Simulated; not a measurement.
# InSe, r2SCANh: a self-consistent calculation at fixed positions

Program: an electronic-structure code (development build), plane waves with its own PAW datasets. The cell is a known structure type with other elements put in, at an estimated volume. It was generated, and needn't be a real material.

## Input

Lengths are in Å, energies in eV and positions fractional. Keys for the starting density, mixing and convergence are left out.

```yaml
crystal:
  lattice:
    - [0.0, 2.860188, 2.860188]
    - [2.860188, 0.0, 2.860188]
    - [2.860188, 2.860188, 0.0]
  atoms:
    - { symbol: In, position: [0.0, 0.0, 0.0] }
    - { symbol: Se, position: [0.5, 0.5, 0.5] }
kpoints:
  mp_grid: { grid: [3, 3, 3], shift: [0, 0, 0] }
magnetization:
  spin_polarized: false
scf:
  occupations: { method: gaussian, width: 0.0798 }
hamiltonian:
  pseudopotentials: { kind: paw }
  xc: r2scanh
basis:
  ecutwfc: 500
```

## Result

The hybrid ran on the mesh above. Its free energy and density were then corrected to a 5×5×5 mesh, by adding the change that an r2SCAN run showed between the two meshes.

- Free energy: -11090.4724 eV per cell, -5545.2362 eV per atom (its zero depends on the PAW datasets)
- Valence electrons: 29
- k-points at the start of the run: 4
- Spin: not polarised

Electrons near each atom are the smooth valence density's integral over a sphere (radii in Å: In 1.40, Se 1.40). The spheres may overlap, only waves up to 11 Å⁻¹ are summed, and the values aren't ionic charges.

| Atom | Electrons |
|---|---|
| In 1 | 11.34 |
| Se 2 | 15.10 |

Long-wave Fourier components of the smooth valence density, as its integral over the cell times exp(-iG·r), in electrons:

| h k l | d, Å | Re | Im |
|---|---|---|---|
| 0 0 1 | 3.303 | -3.42 | 0.00 |
| 0 1 0 | 3.303 | -3.42 | 0.00 |
| 1 0 0 | 3.303 | -3.42 | 0.00 |
| 1 1 1 | 3.303 | -3.42 | 0.00 |
| 0 1 1 | 2.860 | 17.8 | 0.00 |
| 1 0 1 | 2.860 | 17.8 | 0.00 |
| 1 1 0 | 2.860 | 17.8 | 0.00 |
| 0 1 -1 | 2.022 | 12.7 | 0.00 |
| 1 0 -1 | 2.022 | 12.7 | 0.00 |
| 1 1 2 | 2.022 | 12.7 | 0.00 |
| 1 -1 0 | 2.022 | 12.7 | 0.00 |
| 1 2 1 | 2.022 | 12.7 | 0.00 |
| 2 1 1 | 2.022 | 12.7 | 0.00 |
| 0 1 2 | 1.725 | -2.82 | 0.00 |

This state isn't known to be the ground state.
